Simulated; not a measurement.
# I2Nd2O2, HSE06: a self-consistent calculation at fixed positions

Program: an electronic-structure code (development build), plane waves with its own PAW datasets. The cell is a known structure type with other elements put in, at an estimated volume. It was generated, and needn't be a real material.

## Input

Lengths are in Å, energies in eV and positions fractional. Keys for the starting density, mixing and convergence are left out.

```yaml
crystal:
  lattice:
    - [4.054354, 0.0, 0.0]
    - [0.0, 4.054354, 0.0]
    - [0.0, 0.0, 9.303484]
  atoms:
    - { symbol: I, position: [0.25, 0.25, 0.649] }
    - { symbol: I, position: [0.75, 0.75, 0.351] }
    - { symbol: Nd, position: [0.25, 0.25, 0.206], spin: 3.0 }
    - { symbol: Nd, position: [0.75, 0.75, 0.794], spin: 3.0 }
    - { symbol: O, position: [0.75, 0.25, 0.0] }
    - { symbol: O, position: [0.25, 0.75, 0.0] }
kpoints:
  mp_grid: { grid: [5, 5, 2], shift: [0, 0, 0] }
magnetization:
  spin_polarized: true
scf:
  occupations: { method: cold, width: 0.0154 }
hamiltonian:
  pseudopotentials: { kind: paw }
  xc: hse06
total_charge: 1
basis:
  ecutwfc: 420
```

## Result

- Free energy: -30851.8752 eV per cell, -5141.9792 eV per atom (its zero depends on the PAW datasets)
- Energy extrapolated to zero smearing: -30851.8752 eV per cell
- Valence electrons: 73
- k-points at the start of the run: 12
- Spin: collinear
- Total spin moment of the cell: about 5.0 μB

Electrons near each atom are the smooth valence density's integral over a sphere (radii in Å: I 1.40, Nd 1.40, O 0.95). The spheres may overlap, only waves up to 11 Å⁻¹ are summed, and the values aren't ionic charges. The spin moments are the program's own, from other spheres that don't overlap.

| Atom | Electrons | Spin moment, μB |
|---|---|---|
| I 1 | 15.16 | -0.02 |
| I 2 | 15.16 | -0.02 |
| Nd 3 | 11.16 | 3.03 |
| Nd 4 | 11.16 | 3.03 |
| O 5 | 5.37 | -0.66 |
| O 6 | 5.37 | -0.66 |

Long-wave Fourier components of the smooth valence density, as its integral over the cell times exp(-iG·r), in electrons:

| h k l | d, Å | Re | Im |
|---|---|---|---|
| 0 0 1 | 9.303 | -0.11 | 0.00 |
| 0 0 2 | 4.652 | -13.2 | 0.00 |
| 0 1 1 | 3.717 | 3.70 | 0.00 |
| 0 1 -1 | 3.717 | -3.70 | 0.00 |
| 1 0 1 | 3.717 | 3.70 | 0.00 |
| 1 0 -1 | 3.717 | -3.70 | 0.00 |
| 0 0 3 | 3.101 | 19.0 | 0.00 |
| 0 1 2 | 3.056 | -26.5 | 0.00 |
| 0 1 -2 | 3.056 | 26.5 | 0.00 |
| 1 0 2 | 3.056 | -26.5 | 0.00 |
| 1 0 -2 | 3.056 | 26.5 | 0.00 |
| 1 1 0 | 2.867 | -23.0 | 0.00 |
| 1 -1 0 | 2.867 | 23.0 | 0.00 |
| 1 1 1 | 2.740 | 16.2 | 0.00 |

This state isn't known to be the ground state. A hybrid can settle in a wrong state on a partly filled d or f shell, so these values are doubtful.
